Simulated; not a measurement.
# OsO3Tl, r2SCAN +U: a self-consistent calculation at fixed positions

Program: an electronic-structure code (development build), plane waves with its own PAW datasets. The cell is a known structure type with other elements put in, at an estimated volume. It was generated, and needn't be a real material.

## Input

Lengths are in Å, energies in eV and positions fractional. Keys for the starting density, mixing and convergence are left out.

```yaml
crystal:
  lattice:
    - [3.83200626, 0.0, 0.0]
    - [0.0, 3.83200626, 0.0]
    - [0.0, 0.0, 3.83200626]
  atoms:
    - { symbol: Os, position: [0.0, 0.0, 0.0], spin: 3.0 }
    - { symbol: O, position: [0.5, 0.0, 0.0] }
    - { symbol: O, position: [0.0, 0.5, 0.0] }
    - { symbol: O, position: [0.0, 0.0, 0.5] }
    - { symbol: Tl, position: [0.5, 0.5, 0.5] }
kpoints:
  mp_grid: { grid: [5, 5, 5], shift: [0.0, 0.0, 0.0] }
magnetization:
  spin_polarized: true
scf:
  occupations: { method: fermi_dirac }
hamiltonian:
  pseudopotentials: { kind: paw }
  xc: r2scan
  hubbard:
    projectors: all-electron-ortho-atomic
    sites: [{ species: Os, l: d, u_eff: 3.17 }]
basis:
  ecutwfc: 500
```

## Result

- Free energy: -24555.0259 eV per cell, -4911.0052 eV per atom (its zero depends on the PAW datasets)
- Energy extrapolated to zero smearing: -24555.0064 eV per cell
- Valence electrons: 47
- k-points at the start of the run: 10
- Spin: collinear
- Total spin moment of the cell: about 1.6 μB

Electrons near each atom are the smooth valence density's integral over a sphere (radii in Å: Os 1.40, O 0.95, Tl 1.40). The spheres may overlap, only waves up to 11 Å⁻¹ are summed, and the values aren't ionic charges. The spin moments are the program's own, from other spheres that don't overlap.

| Atom | Electrons | Spin moment, μB |
|---|---|---|
| Os 1 | 15.91 | 0.82 |
| O 2 | 5.84 | 0.13 |
| O 3 | 5.84 | 0.13 |
| O 4 | 5.84 | 0.13 |
| Tl 5 | 11.28 | -0.05 |

Eigenvalues of the Hubbard occupation matrices (spin up; spin down):

- Os 1 5d: 0.38 0.38 0.93 0.93 0.93; 0.37 0.37 0.53 0.53 0.53

Long-wave Fourier components of the smooth valence density, as its integral over the cell times exp(-iG·r), in electrons:

| h k l | d, Å | Re | Im |
|---|---|---|---|
| 0 0 1 | 3.832 | 7.28 | 0.00 |
| 0 1 0 | 3.832 | 7.28 | 0.00 |
| 1 0 0 | 3.832 | 7.28 | 0.00 |
| 0 1 1 | 2.710 | 10.0 | 0.00 |
| 0 1 -1 | 2.710 | 10.0 | 0.00 |
| 1 0 1 | 2.710 | 10.0 | 0.00 |
| 1 0 -1 | 2.710 | 10.0 | 0.00 |
| 1 1 0 | 2.710 | 10.0 | 0.00 |
| 1 -1 0 | 2.710 | 10.0 | 0.00 |
| 1 1 1 | 2.212 | -8.84 | 0.00 |
| 1 1 -1 | 2.212 | -8.84 | 0.00 |
| 1 -1 1 | 2.212 | -8.84 | 0.00 |
| 1 -1 -1 | 2.212 | -8.84 | 0.00 |
| 0 0 2 | 1.916 | 16.8 | 0.00 |

This state isn't known to be the ground state.
